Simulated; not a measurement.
# Ir2Mo2, HSE06: a self-consistent calculation at fixed positions

Program: an electronic-structure code (development build), plane waves with its own PAW datasets. The cell is a known structure type with other elements put in, then strained and with its atoms displaced. It was generated, and needn't be a real material.

## Input

Lengths are in Å, energies in eV and positions fractional. Keys for the starting density, mixing and convergence are left out.

```yaml
crystal:
  lattice:
    - [2.922311, 3.577225, 0.009605]
    - [2.998701, -3.642704, -0.069781]
    - [0.029054, -0.032854, -2.917371]
  atoms:
    - { symbol: Ir, position: [0.217737, 0.788792, 0.492824] }
    - { symbol: Ir, position: [0.769621, 0.220364, 0.484682] }
    - { symbol: Mo, position: [0.2785, 0.267862, 0.012472] }
    - { symbol: Mo, position: [0.732604, 0.718728, 0.017042] }
kpoints:
  mp_grid: { grid: [3, 3, 4], shift: [0, 0, 0] }
magnetization:
  spin_polarized: false
scf:
  occupations: { method: fermi_dirac }
hamiltonian:
  pseudopotentials: { kind: paw }
  xc: hse06
basis:
  ecutwfc: 420
```

## Result

The hybrid ran on the mesh above. Its free energy and density were then corrected to a 4×4×6 mesh, by adding the change that a PBE run showed between the two meshes.

- Free energy: -33789.7902 eV per cell, -8447.4476 eV per atom (its zero depends on the PAW datasets)
- Valence electrons: 62
- k-points at the start of the run: 19
- Spin: not polarised

Electrons near each atom are the smooth valence density's integral over a sphere (radii in Å: Ir 1.40, Mo 1.40). The spheres may overlap, only waves up to 11 Å⁻¹ are summed, and the values aren't ionic charges.

| Atom | Electrons |
|---|---|
| Ir 1 | 16.14 |
| Ir 2 | 16.12 |
| Mo 3 | 12.71 |
| Mo 4 | 12.71 |

Long-wave Fourier components of the smooth valence density, as its integral over the cell times exp(-iG·r), in electrons:

| h k l | d, Å | Re | Im |
|---|---|---|---|
| 0 1 0 | 4.625 | 2.43 | -0.31 |
| 1 0 0 | 4.530 | 1.26 | 0.29 |
| 1 -1 0 | 3.609 | -3.40 | -2.91 |
| 1 1 0 | 2.960 | 5.29 | 0.11 |
| 0 0 1 | 2.916 | -4.48 | -2.79 |
| 0 1 1 | 2.501 | -5.57 | -0.09 |
| 1 0 1 | 2.454 | -3.69 | -0.04 |
| 1 0 -1 | 2.451 | -4.84 | 0.00 |
| 0 1 -1 | 2.435 | -4.89 | 0.02 |
| 0 2 0 | 2.313 | -23.3 | -0.13 |
| 1 -1 -1 | 2.293 | 23.9 | 0.14 |
| 2 0 0 | 2.265 | -23.2 | -0.33 |
| 1 -2 0 | 2.245 | -9.39 | -0.56 |
| 1 -1 1 | 2.244 | 23.0 | 0.01 |

This state isn't known to be the ground state.
